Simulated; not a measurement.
# TbO2, PBE +U with spin-orbit coupling: a self-consistent calculation at fixed positions

Program: an electronic-structure code (development build), plane waves with its own PAW datasets. The cell is a known structure type with other elements put in, at an estimated volume. It was generated, and needn't be a real material.

## Input

Lengths are in Å, energies in eV and positions fractional. Keys for the starting density, mixing and convergence are left out.

```yaml
crystal:
  lattice:
    - [0.0, 2.61629632, 2.61629632]
    - [2.61629632, 0.0, 2.61629632]
    - [2.61629632, 2.61629632, 0.0]
  atoms:
    - { symbol: Tb, position: [0.0, 0.0, 0.0] }
    - { symbol: O, position: [0.25, 0.25, 0.25] }
    - { symbol: O, position: [0.75, 0.75, 0.75] }
kpoints:
  mp_grid: { grid: [6, 6, 6], shift: [0.0, 0.0, 0.0] }
magnetization:
  noncollinear: true
  spin_orbit: true
scf:
  occupations: { method: fermi_dirac, width: 0.0482 }
hamiltonian:
  pseudopotentials: { kind: paw_fr }
  xc: pbe
  hubbard:
    projectors: all-electron-ortho-atomic
    sites: [{ species: Tb, l: f, u_eff: 6.24 }]
basis:
  ecutwfc: 420
```

## Result

- Free energy: -11086.5936 eV per cell, -3695.5312 eV per atom (its zero depends on the PAW datasets)
- Energy extrapolated to zero smearing: -11086.5742 eV per cell
- Valence electrons: 31
- k-points at the start of the run: 112 (the crystal's symmetry wasn't imposed)
- Spin: spinor wavefunctions, with every site's spin moment under 0.01 μB

Electrons near each atom are the smooth valence density's integral over a sphere (radii in Å: Tb 1.40, O 0.95). The spheres may overlap, only waves up to 11 Å⁻¹ are summed, and the values aren't ionic charges.

| Atom | Electrons |
|---|---|
| Tb 1 | 17.08 |
| O 2 | 5.67 |
| O 3 | 5.67 |

Eigenvalues of the Hubbard occupation matrices (spin and orbital together):

- Tb 1 4f: 0.01 0.01 0.02 0.02 0.04 0.04 0.98 0.98 0.99 0.99 0.99 0.99 1.00 1.00

Long-wave Fourier components of the smooth valence density, as its integral over the cell times exp(-iG·r), in electrons:

| h k l | d, Å | Re | Im |
|---|---|---|---|
| 0 0 1 | 3.021 | 11.6 | 0.00 |
| 0 1 0 | 3.021 | 11.6 | 0.00 |
| 1 0 0 | 3.021 | 11.6 | 0.00 |
| 1 1 1 | 3.021 | 11.6 | 0.00 |
| 0 1 1 | 2.616 | 2.12 | 0.00 |
| 1 0 1 | 2.616 | 2.12 | 0.00 |
| 1 1 0 | 2.616 | 2.12 | 0.00 |
| 0 1 -1 | 1.850 | 12.2 | 0.00 |
| 1 0 -1 | 1.850 | 12.2 | 0.00 |
| 1 1 2 | 1.850 | 12.2 | 0.00 |
| 1 2 1 | 1.850 | 12.1 | 0.00 |
| 1 -1 0 | 1.850 | 12.1 | 0.00 |
| 2 1 1 | 1.850 | 12.1 | 0.00 |
| 0 1 2 | 1.578 | 5.10 | 0.00 |

A later search on this cell and these settings reached a state 1761 meV per atom lower, so the state above isn't the ground state. An open f shell has many self-consistent states, and a run often ends in a higher one.
